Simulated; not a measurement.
# N2Ti2I2, HSE06: a self-consistent calculation at fixed positions

Program: an electronic-structure code (development build), plane waves with its own PAW datasets. The cell matches entry 1537488 of the Crystallography Open Database, at 0.976 times its volume per atom.

## Input

Lengths are in Å, energies in eV and positions fractional. Keys for the starting density, mixing and convergence are left out.

```yaml
crystal:
  lattice:
    - [3.909348, 0.0, 0.0]
    - [0.0, 3.486769, 0.0]
    - [0.0, 0.0, 8.883078]
  atoms:
    - { symbol: "N", position: [0.0, 0.0, 0.97] }
    - { symbol: "N", position: [0.5, 0.5, 0.03] }
    - { symbol: Ti, position: [0.0, 0.5, 0.08] }
    - { symbol: Ti, position: [0.5, 0.0, 0.92] }
    - { symbol: I, position: [0.0, 0.0, 0.315] }
    - { symbol: I, position: [0.5, 0.5, 0.685] }
kpoints:
  mp_grid: { grid: [3, 3, 1], shift: [0, 0, 0] }
magnetization:
  spin_polarized: false
scf:
  occupations: { method: fermi_dirac, width: 0.0105 }
hamiltonian:
  pseudopotentials: { kind: paw }
  xc: hse06
basis:
  ecutwfc: 420
```

## Result

The hybrid ran on the mesh above. Its free energy and density were then corrected to a 5×5×2 mesh, by adding the change that a PBE run showed between the two meshes.

- Free energy: -20808.3721 eV per cell, -3468.0620 eV per atom (its zero depends on the PAW datasets)
- Valence electrons: 68
- k-points at the start of the run: 4
- Spin: not polarised

Electrons near each atom are the smooth valence density's integral over a sphere (radii in Å: N 1.02, Ti 1.40, I 1.40). The spheres may overlap, only waves up to 11 Å⁻¹ are summed, and the values aren't ionic charges.

| Atom | Electrons |
|---|---|
| N 1 | 5.07 |
| N 2 | 5.07 |
| Ti 3 | 11.57 |
| Ti 4 | 11.57 |
| I 5 | 15.21 |
| I 6 | 15.21 |

Long-wave Fourier components of the smooth valence density, as its integral over the cell times exp(-iG·r), in electrons:

| h k l | d, Å | Re | Im |
|---|---|---|---|
| 0 0 1 | 8.883 | 16.3 | 0.00 |
| 0 0 2 | 4.441 | -0.29 | 0.00 |
| 1 0 1 | 3.578 | 0.00 | -27.6 |
| 1 0 -1 | 3.578 | 0.00 | 27.6 |
| 0 1 1 | 3.246 | 0.00 | -11.2 |
| 0 1 -1 | 3.246 | 0.00 | 11.2 |
| 0 0 3 | 2.961 | 25.6 | 0.00 |
| 1 0 2 | 2.934 | 0.00 | 5.00 |
| 1 0 -2 | 2.934 | 0.00 | -5.00 |
| 0 1 2 | 2.743 | 0.00 | 27.2 |
| 0 1 -2 | 2.743 | 0.00 | -27.2 |
| 1 1 0 | 2.602 | 11.2 | 0.00 |
| 1 -1 0 | 2.602 | 11.2 | 0.00 |
| 1 1 1 | 2.497 | -11.6 | 0.00 |

This state isn't known to be the ground state.
